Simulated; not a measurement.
# CaO6Ba2Re, PBE: a self-consistent calculation at fixed positions

Program: an electronic-structure code (development build), plane waves with its own PAW datasets. The cell is a known structure type with other elements put in, at an estimated volume. It was generated, and needn't be a real material.

## Input

Lengths are in Å, energies in eV and positions fractional. Keys for the starting density, mixing and convergence are left out.

```yaml
crystal:
  lattice:
    - [0.0, 4.15640531, 4.15640531]
    - [4.15640531, 0.0, 4.15640531]
    - [4.15640531, 4.15640531, 0.0]
  atoms:
    - { symbol: Ca, position: [0.5, 0.5, 0.5] }
    - { symbol: O, position: [0.75, 0.25, 0.25] }
    - { symbol: O, position: [0.25, 0.75, 0.25] }
    - { symbol: O, position: [0.25, 0.75, 0.75] }
    - { symbol: O, position: [0.75, 0.25, 0.75] }
    - { symbol: O, position: [0.25, 0.25, 0.75] }
    - { symbol: O, position: [0.75, 0.75, 0.25] }
    - { symbol: Ba, position: [0.25, 0.25, 0.25] }
    - { symbol: Ba, position: [0.75, 0.75, 0.75] }
    - { symbol: Re, position: [0.0, 0.0, 0.0], spin: 2.0 }
kpoints:
  mp_grid: { grid: [4, 4, 4], shift: [0.0, 0.0, 0.0] }
magnetization:
  spin_polarized: true
scf:
  occupations: { method: fermi_dirac, width: 0.0159 }
hamiltonian:
  pseudopotentials: { kind: paw }
  xc: pbe
basis:
  ecutwfc: 420
```

## Result

- Free energy: -27996.3705 eV per cell, -2799.6370 eV per atom (its zero depends on the PAW datasets)
- Energy extrapolated to zero smearing: -27996.3693 eV per cell
- Valence electrons: 81
- k-points at the start of the run: 8
- Spin: collinear
- Total spin moment of the cell: about 0.8 μB

Electrons near each atom are the smooth valence density's integral over a sphere (radii in Å: Ca 1.40, O 0.95, Ba 1.40, Re 1.40). The spheres may overlap, only waves up to 11 Å⁻¹ are summed, and the values aren't ionic charges. The spin moments are the program's own, from other spheres that don't overlap.

| Atom | Electrons | Spin moment, μB |
|---|---|---|
| Ca 1 | 9.51 | 0.00 |
| O 2 | 5.64 | 0.01 |
| O 3 | 5.64 | 0.01 |
| O 4 | 5.64 | 0.01 |
| O 5 | 5.64 | 0.01 |
| O 6 | 5.64 | 0.01 |
| O 7 | 5.64 | 0.01 |
| Ba 8 | 7.37 | 0.00 |
| Ba 9 | 7.37 | 0.00 |
| Re 10 | 13.60 | 0.46 |

Long-wave Fourier components of the smooth valence density, as the integral over the cell of the density times exp(-iG·r), in electrons:

| h k l | d, Å | Re | Im |
|---|---|---|---|
| 0 0 1 | 4.799 | 3.57 | 0.00 |
| 0 1 0 | 4.799 | 3.57 | 0.00 |
| 1 0 0 | 4.799 | 3.57 | 0.00 |
| 1 1 1 | 4.799 | 3.57 | 0.00 |
| 0 1 1 | 4.156 | 17.2 | 0.00 |
| 1 0 1 | 4.156 | 17.2 | 0.00 |
| 1 1 0 | 4.156 | 17.2 | 0.00 |
| 1 2 1 | 2.939 | 11.1 | 0.00 |
| 2 1 1 | 2.939 | 11.1 | 0.00 |
| 0 1 -1 | 2.939 | 11.1 | 0.00 |
| 1 0 -1 | 2.939 | 11.1 | 0.00 |
| 1 1 2 | 2.939 | 11.1 | 0.00 |
| 1 -1 0 | 2.939 | 11.1 | 0.00 |
| 0 1 2 | 2.506 | 1.61 | 0.00 |

This state isn't known to be the ground state.
